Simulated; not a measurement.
# Li2Ca2Tm2, PBE: a self-consistent calculation at fixed positions

Program: an electronic-structure code (development build), plane waves with its own PAW datasets. The cell is a known structure type with other elements put in, at an estimated volume. It was generated, and needn't be a real material.

## Input

Lengths are in Å, energies in eV and positions fractional. Keys for the starting density, mixing and convergence are left out.

```yaml
crystal:
  lattice:
    - [5.26527604, 5.26527604, 0.0]
    - [7.89791405, 2.63263802, -5.5420522]
    - [2.63263802, 7.89791405, -5.5420522]
  atoms:
    - { symbol: Li, position: [0.0, 0.0, 0.0], spin: 0.0 }
    - { symbol: Li, position: [0.5, 0.5, 0.5], spin: 0.0 }
    - { symbol: Ca, position: [0.25, 0.5, 0.0], spin: 0.0 }
    - { symbol: Ca, position: [0.75, 0.0, 0.5], spin: 0.0 }
    - { symbol: Tm, position: [0.0, 0.5, 0.5], spin: 2.0 }
    - { symbol: Tm, position: [0.5, 0.0, 0.0], spin: 2.0 }
kpoints:
  mp_grid: { grid: [4, 3, 3], shift: [0.5, 0.5, 0.5] }
magnetization:
  spin_polarized: true
scf:
  occupations: { method: fermi_dirac }
hamiltonian:
  pseudopotentials: { kind: paw }
  xc: pbe
basis:
  ecutwfc: 420
```

## Result

- Free energy: -29863.5047 eV per cell, -4977.2508 eV per atom (its zero depends on the PAW datasets)
- Energy extrapolated to zero smearing: -29863.1761 eV per cell
- Valence electrons: 72
- k-points at the start of the run: 12
- Spin: collinear
- Total spin moment of the cell: about 2.3 μB

Electrons near each atom are the smooth valence density's integral over a sphere (radii in Å: Li 1.40, Ca 1.40, Tm 1.40). The spheres may overlap, only waves up to 11 Å⁻¹ are summed, and the values aren't ionic charges. The spin moments are the program's own, from other spheres that don't overlap.

| Atom | Electrons | Spin moment, μB |
|---|---|---|
| Li 1 | 2.39 | 0.00 |
| Li 2 | 2.39 | 0.00 |
| Ca 3 | 8.29 | 0.00 |
| Ca 4 | 8.29 | 0.00 |
| Tm 5 | 20.72 | 1.16 |
| Tm 6 | 20.72 | 1.16 |

Long-wave Fourier components of the smooth valence density, as its integral over the cell times exp(-iG·r), in electrons:

| h k l | d, Å | Re | Im |
|---|---|---|---|
| 0 1 1 | 5.542 | 28.9 | 0.00 |
| 1 0 1 | 4.756 | -33.6 | -14.7 |
| 1 1 0 | 4.756 | -33.6 | 14.7 |
| 1 1 2 | 4.756 | -33.6 | 14.7 |
| 1 2 1 | 4.756 | -33.6 | -14.7 |
| 2 2 2 | 3.723 | 25.9 | 0.00 |
| 0 1 -1 | 3.723 | 25.9 | 0.00 |
| 2 1 1 | 3.091 | 47.0 | 0.00 |
| 2 3 3 | 3.091 | 47.0 | 0.00 |
| 0 0 2 | 3.091 | 47.0 | 0.00 |
| 0 2 0 | 3.091 | 47.0 | 0.00 |
| 1 2 3 | 3.024 | -28.2 | -10.9 |
| 1 0 -1 | 3.024 | -28.2 | -10.9 |
| 1 3 2 | 3.024 | -28.2 | 10.9 |

This state isn't known to be the ground state. An open f shell has many self-consistent states, and a run often ends in a higher one.
